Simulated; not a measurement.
# H2O4In2, r2SCAN: a self-consistent calculation at fixed positions

Program: an electronic-structure code (development build), plane waves with its own PAW datasets. The cell is strained, with displaced atoms. It was generated, and needn't be a real material. It carries a charge of -1 e.

## Input

Lengths are in Å, energies in eV and positions fractional. Keys for the starting density, mixing and convergence are left out.

```yaml
crystal:
  lattice:
    - [5.302508, 0.002648, -0.009846]
    - [0.002295, 4.622366, 0.020634]
    - [-0.006121, 0.014797, 3.333583]
  atoms:
    - { symbol: H, position: [0.538987, 0.221312, 0.99545] }
    - { symbol: H, position: [0.045314, 0.804837, 0.459361] }
    - { symbol: O, position: [0.641536, 0.999834, 0.991981] }
    - { symbol: O, position: [0.120577, 0.953931, 0.486173] }
    - { symbol: O, position: [0.370507, 0.4611, 0.025306] }
    - { symbol: O, position: [0.830979, 0.531936, 0.461699] }
    - { symbol: In, position: [0.964539, 0.254036, 0.995034] }
    - { symbol: In, position: [0.496432, 0.718234, 0.480643] }
kpoints:
  mp_grid: { grid: [4, 4, 5], shift: [0.0, 0.5, 0.5] }
magnetization:
  spin_polarized: false
scf:
  occupations: { method: gaussian, width: 0.2664 }
  lower_state_search: "off"
hamiltonian:
  pseudopotentials: { kind: paw }
  xc: r2scan
total_charge: -1
basis:
  ecutwfc: 500
```

## Result

- Free energy: -13518.7023 eV per cell, -1689.8378 eV per atom (its zero depends on the PAW datasets)
- Energy extrapolated to zero smearing: -13518.6867 eV per cell
- Valence electrons: 53
- k-points at the start of the run: 40
- Spin: not polarised

Electrons near each atom are the smooth valence density's integral over a sphere (radii in Å: H 0.66, O 0.95, In 1.40). The spheres may overlap, only waves up to 11 Å⁻¹ are summed, and the values aren't ionic charges.

| Atom | Electrons |
|---|---|
| H 1 | 0.78 |
| H 2 | 1.65 |
| O 3 | 5.86 |
| O 4 | 6.09 |
| O 5 | 5.77 |
| O 6 | 5.81 |
| In 7 | 11.67 |
| In 8 | 11.88 |

Long-wave Fourier components of the smooth valence density, as the integral over the cell of the density times exp(-iG·r), in electrons:

| h k l | d, Å | Re | Im |
|---|---|---|---|
| 1 0 0 | 5.303 | -0.79 | 3.37 |
| 0 1 0 | 4.622 | -1.89 | 1.08 |
| 1 1 0 | 3.486 | 4.41 | -13.3 |
| 1 -1 0 | 3.482 | 1.22 | 12.8 |
| 0 0 1 | 3.333 | 0.14 | -2.95 |
| 1 0 -1 | 2.827 | 2.32 | 0.98 |
| 1 0 1 | 2.817 | 2.04 | 2.00 |
| 0 1 1 | 2.715 | 2.54 | -16.0 |
| 0 1 -1 | 2.692 | -0.05 | -19.1 |
| 2 0 0 | 2.651 | 10.6 | 2.22 |
| 1 -1 -1 | 2.419 | -2.21 | 12.6 |
| 1 1 1 | 2.414 | -2.88 | 10.5 |
| 1 1 -1 | 2.404 | -1.02 | 11.1 |
| 1 -1 1 | 2.397 | -3.31 | 11.1 |

This state isn't known to be the ground state.
